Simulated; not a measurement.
# N4H8MnCl2, PBE: a self-consistent calculation at fixed positions

Program: an electronic-structure code (development build), plane waves with its own PAW datasets. The cell matches entry 8104211 of the Crystallography Open Database, at 1.022 times its volume per atom.

## Input

Lengths are in Å, energies in eV and positions fractional. Keys for the starting density, mixing and convergence are left out.

```yaml
crystal:
  lattice:
    - [4.573274, 4.034353, 0.0]
    - [4.573274, -4.034353, 0.0]
    - [1.154852, 0.0, -4.164268]
  atoms:
    - { symbol: "N", position: [0.2477, 0.8489, 0.6113] }
    - { symbol: "N", position: [0.1511, 0.7523, 0.3887] }
    - { symbol: "N", position: [0.7523, 0.1511, 0.3887] }
    - { symbol: "N", position: [0.8489, 0.2477, 0.6113] }
    - { symbol: H, position: [0.33, 0.988, 0.48] }
    - { symbol: H, position: [0.012, 0.67, 0.52] }
    - { symbol: H, position: [0.67, 0.012, 0.52] }
    - { symbol: H, position: [0.988, 0.33, 0.48] }
    - { symbol: Mn, position: [0.0, 0.0, 0.0] }
    - { symbol: Cl, position: [0.283, 0.283, 0.0] }
    - { symbol: Cl, position: [0.717, 0.717, 0.0] }
    - { symbol: H, position: [0.367, 0.729, 0.703] }
    - { symbol: H, position: [0.271, 0.633, 0.297] }
    - { symbol: H, position: [0.633, 0.271, 0.297] }
    - { symbol: H, position: [0.729, 0.367, 0.703] }
kpoints:
  mp_grid: { grid: [3, 3, 4], shift: [0.5, 0.5, 0.0] }
magnetization:
  spin_polarized: false
scf:
  occupations: { method: fermi_dirac }
  lower_state_search: "off"
hamiltonian:
  pseudopotentials: { kind: paw }
  xc: pbe
basis:
  ecutwfc: 420
```

## Result

- Free energy: -7723.8560 eV per cell, -514.9237 eV per atom (its zero depends on the PAW datasets)
- Energy extrapolated to zero smearing: -7723.7244 eV per cell
- Valence electrons: 57
- k-points at the start of the run: 14
- Spin: not polarised

Electrons near each atom are the smooth valence density's integral over a sphere (radii in Å: N 1.02, H 0.66, Mn 1.40, Cl 1.28). The spheres may overlap, only waves up to 11 Å⁻¹ are summed, and the values aren't ionic charges.

| Atom | Electrons |
|---|---|
| N 1 | 5.38 |
| N 2 | 5.38 |
| N 3 | 5.38 |
| N 4 | 5.38 |
| H 5 | 0.91 |
| H 6 | 0.91 |
| H 7 | 0.91 |
| H 8 | 0.91 |
| Mn 9 | 14.13 |
| Cl 10 | 6.18 |
| Cl 11 | 6.18 |
| H 12 | 0.91 |
| H 13 | 0.91 |
| H 14 | 0.91 |
| H 15 | 0.91 |

Long-wave Fourier components of the smooth valence density, as its integral over the cell times exp(-iG·r), in electrons:

| h k l | d, Å | Re | Im |
|---|---|---|---|
| 0 1 0 | 5.952 | 15.9 | 0.00 |
| 1 0 0 | 5.952 | 15.9 | 0.00 |
| 1 1 0 | 4.407 | 17.7 | 0.00 |
| 0 0 1 | 4.164 | 6.27 | 0.00 |
| 1 -1 0 | 4.034 | 5.51 | 0.00 |
| 0 1 1 | 3.744 | 6.42 | 0.00 |
| 1 0 1 | 3.744 | 6.42 | 0.00 |
| 1 1 1 | 3.535 | 1.16 | 0.00 |
| 0 1 -1 | 3.155 | 5.17 | 0.00 |
| 1 0 -1 | 3.155 | 5.17 | 0.00 |
| 0 2 0 | 2.976 | -5.57 | 0.00 |
| 2 0 0 | 2.976 | -5.57 | 0.00 |
| 1 -1 1 | 2.898 | 26.3 | 0.00 |
| 1 -1 -1 | 2.898 | 26.3 | 0.00 |

This state isn't known to be the ground state.
